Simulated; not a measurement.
# Tb2Cr2Ga6, PBE: a self-consistent calculation at fixed positions

Program: an electronic-structure code (development build), plane waves with its own PAW datasets. The cell is a known structure type with other elements put in, then strained and with its atoms displaced. It was generated, and needn't be a real material.

## Input

Lengths are in Å, energies in eV and positions fractional. Keys for the starting density, mixing and convergence are left out.

```yaml
crystal:
  lattice:
    - [2.922048, 5.206177, 0.07459]
    - [-2.909126, 5.198716, 0.009446]
    - [0.060502, 0.04506, 5.638546]
  atoms:
    - { symbol: Tb, position: [0.336997, 0.342248, 0.774794] }
    - { symbol: Tb, position: [0.636912, 0.677966, 0.222105] }
    - { symbol: Cr, position: [0.929603, 0.050484, 0.010629] }
    - { symbol: Cr, position: [0.027479, 0.974305, 0.548489] }
    - { symbol: Ga, position: [0.21704, 0.161871, 0.286489] }
    - { symbol: Ga, position: [0.811233, 0.362361, 0.74747] }
    - { symbol: Ga, position: [0.657312, 0.149549, 0.269008] }
    - { symbol: Ga, position: [0.868409, 0.732296, 0.772412] }
    - { symbol: Ga, position: [0.208436, 0.57685, 0.286249] }
    - { symbol: Ga, position: [0.413683, 0.801369, 0.755057] }
kpoints:
  mp_grid: { grid: [4, 4, 3], shift: [0.5, 0.5, 0.0] }
magnetization:
  spin_polarized: false
scf:
  occupations: { method: fermi_dirac }
  lower_state_search: "off"
hamiltonian:
  pseudopotentials: { kind: paw }
  xc: pbe
basis:
  ecutwfc: 420
```

## Result

- Free energy: -49330.3718 eV per cell, -4933.0372 eV per atom (its zero depends on the PAW datasets)
- Energy extrapolated to zero smearing: -49329.5499 eV per cell
- Valence electrons: 144
- k-points at the start of the run: 24
- Spin: not polarised

Electrons near each atom are the smooth valence density's integral over a sphere (radii in Å: Tb 1.40, Cr 1.40, Ga 1.40). The spheres may overlap, only waves up to 11 Å⁻¹ are summed, and the values aren't ionic charges.

| Atom | Electrons |
|---|---|
| Tb 1 | 17.01 |
| Tb 2 | 17.00 |
| Cr 3 | 13.90 |
| Cr 4 | 13.76 |
| Ga 5 | 12.31 |
| Ga 6 | 12.67 |
| Ga 7 | 12.74 |
| Ga 8 | 12.45 |
| Ga 9 | 12.23 |
| Ga 10 | 12.34 |

Long-wave Fourier components of the smooth valence density, as its integral over the cell times exp(-iG·r), in electrons:

| h k l | d, Å | Re | Im |
|---|---|---|---|
| 0 0 1 | 5.637 | 1.10 | 3.52 |
| 1 1 0 | 5.202 | 8.04 | 0.59 |
| 1 0 0 | 5.091 | 5.75 | 2.02 |
| 0 1 0 | 5.081 | 5.62 | -1.00 |
| 1 1 1 | 3.854 | -0.99 | 2.42 |
| 1 0 1 | 3.830 | -2.76 | 18.0 |
| 0 1 -1 | 3.795 | -0.64 | 5.02 |
| 1 1 -1 | 3.793 | -2.89 | -2.25 |
| 0 1 1 | 3.753 | -3.39 | -6.84 |
| 1 0 -1 | 3.728 | -2.84 | 3.40 |
| 2 1 0 | 2.983 | 26.2 | 14.8 |
| 1 2 0 | 2.978 | 31.2 | -10.4 |
| 1 -1 0 | 2.915 | 21.5 | 6.91 |
| 0 0 2 | 2.818 | -54.8 | 5.71 |

This state isn't known to be the ground state.
